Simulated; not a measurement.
# Pb2CoTeO6, PBE: a self-consistent calculation at fixed positions

Program: an electronic-structure code (development build), plane waves with its own PAW datasets. The cell is strained, with displaced atoms. It was generated, and needn't be a real material.

## Input

Lengths are in Å, energies in eV and positions fractional. Keys for the starting density, mixing and convergence are left out.

```yaml
crystal:
  lattice:
    - [-2.763546, 2.876931, 3.960604]
    - [2.848159, -2.849145, 4.000799]
    - [2.812651, 2.89825, -3.94095]
  atoms:
    - { symbol: Pb, position: [0.242463, 0.744597, 0.512593] }
    - { symbol: Pb, position: [0.749151, 0.247191, 0.500742] }
    - { symbol: Co, position: [0.021443, 0.024256, 0.019805] }
    - { symbol: Te, position: [0.490621, 0.503387, 0.00261] }
    - { symbol: O, position: [0.264692, 0.254525, 0.509679] }
    - { symbol: O, position: [0.277899, 0.734711, 0.014159] }
    - { symbol: O, position: [0.743092, 0.729338, 0.483493] }
    - { symbol: O, position: [0.750573, 0.291857, 0.019924] }
    - { symbol: O, position: [0.268927, 0.256824, 0.999705] }
    - { symbol: O, position: [0.75977, 0.721715, 0.99315] }
kpoints:
  mp_grid: { grid: [4, 4, 5], shift: [0.0, 0.5, 0.5] }
magnetization:
  spin_polarized: false
scf:
  occupations: { method: fermi_dirac }
  lower_state_search: "off"
hamiltonian:
  pseudopotentials: { kind: paw }
  xc: pbe
basis:
  ecutwfc: 420
```

## Result

- Free energy: -39316.4761 eV per cell, -3931.6476 eV per atom (its zero depends on the PAW datasets)
- Energy extrapolated to zero smearing: -39316.4061 eV per cell
- Valence electrons: 97
- k-points at the start of the run: 40
- Spin: not polarised

Electrons near each atom are the smooth valence density's integral over a sphere (radii in Å: Pb 1.40, Co 1.39, Te 1.40, O 0.95). The spheres may overlap, only waves up to 11 Å⁻¹ are summed, and the values aren't ionic charges.

| Atom | Electrons |
|---|---|
| Pb 1 | 11.75 |
| Pb 2 | 11.74 |
| Co 3 | 16.50 |
| Te 4 | 15.59 |
| O 5 | 5.68 |
| O 6 | 5.81 |
| O 7 | 5.67 |
| O 8 | 5.72 |
| O 9 | 5.78 |
| O 10 | 5.66 |

Long-wave Fourier components of the smooth valence density, as its integral over the cell times exp(-iG·r), in electrons:

| h k l | d, Å | Re | Im |
|---|---|---|---|
| 1 0 0 | 4.689 | 0.88 | -2.45 |
| 0 1 -1 | 4.659 | 0.73 | -0.39 |
| 0 1 0 | 4.659 | -1.74 | -1.91 |
| 1 0 -1 | 4.567 | 0.08 | -1.08 |
| 0 0 1 | 4.077 | 16.6 | -2.24 |
| 1 -1 0 | 4.008 | 16.8 | -1.18 |
| 1 1 -1 | 3.980 | 16.6 | -3.57 |
| 1 -1 1 | 2.887 | 26.7 | -1.09 |
| 1 1 0 | 2.877 | 26.0 | -3.95 |
| 0 2 -1 | 2.839 | 26.6 | -0.90 |
| 1 -1 -1 | 2.830 | 26.2 | 1.60 |
| 1 1 -2 | 2.820 | 25.9 | 3.10 |
| 2 0 -1 | 2.809 | 25.9 | 2.45 |
| 1 0 1 | 2.474 | 3.63 | -3.15 |

This state isn't known to be the ground state.
